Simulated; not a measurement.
# Ag, a composed functional: a self-consistent calculation at fixed positions

Program: an electronic-structure code (development build), plane waves with its own PAW datasets. The system is an isolated atom, molecule or cluster in a periodic box.

## Input

Lengths are in Å, energies in eV and positions fractional. Keys for the starting density, mixing and convergence are left out.

```yaml
crystal:
  lattice:
    - [9.933321, 0.0, 0.0]
    - [0.0, 9.726253, 0.0]
    - [0.0, 0.0, 9.693942]
  atoms:
    - { symbol: Ag, position: [0.5, 0.5, 0.5], spin: 1.0 }
kpoints:
  mp_grid: { grid: [1, 1, 1], shift: [0.0, 0.0, 0.0] }
magnetization:
  spin_polarized: true
scf:
  occupations: { method: fermi_dirac }
hamiltonian:
  pseudopotentials: { kind: paw }
  xc: { exchange: rpbe, correlation: none }
basis:
  ecutwfc: 420
```

## Result

- Free energy: -7529.5065 eV per cell, -7529.5065 eV per atom (its zero depends on the PAW datasets)
- Energy extrapolated to zero smearing: -7529.4981 eV per cell
- Valence electrons: 19
- k-points at the start of the run: 1
- Spin: collinear
- Total spin moment of the cell: about 1.0 μB

Electrons near each atom are the smooth valence density's integral over a sphere (radii in Å: Ag 1.40). The spheres may overlap, only waves up to 11 Å⁻¹ are summed, and the values aren't ionic charges. The spin moments are the program's own, from other spheres that don't overlap.

| Atom | Electrons | Spin moment, μB |
|---|---|---|
| Ag 1 | 17.73 | 0.96 |

Long-wave Fourier components of the smooth valence density, as its integral over the cell times exp(-iG·r), in electrons:

| h k l | d, Å | Re | Im |
|---|---|---|---|
| 1 0 0 | 9.933 | -18.2 | 0.00 |
| 0 1 0 | 9.726 | -18.1 | 0.00 |
| 0 0 1 | 9.694 | -18.1 | 0.00 |
| 1 1 0 | 6.950 | 17.4 | 0.00 |
| 1 -1 0 | 6.950 | 17.4 | 0.00 |
| 1 0 1 | 6.938 | 17.4 | 0.00 |
| 1 0 -1 | 6.938 | 17.4 | 0.00 |
| 0 1 1 | 6.866 | 17.3 | 0.00 |
| 0 1 -1 | 6.866 | 17.3 | 0.00 |
| 1 1 1 | 5.648 | -16.7 | 0.00 |
| 1 1 -1 | 5.648 | -16.7 | 0.00 |
| 1 -1 1 | 5.648 | -16.7 | 0.00 |
| 1 -1 -1 | 5.648 | -16.7 | 0.00 |
| 2 0 0 | 4.967 | 16.1 | 0.00 |

This state isn't known to be the ground state.
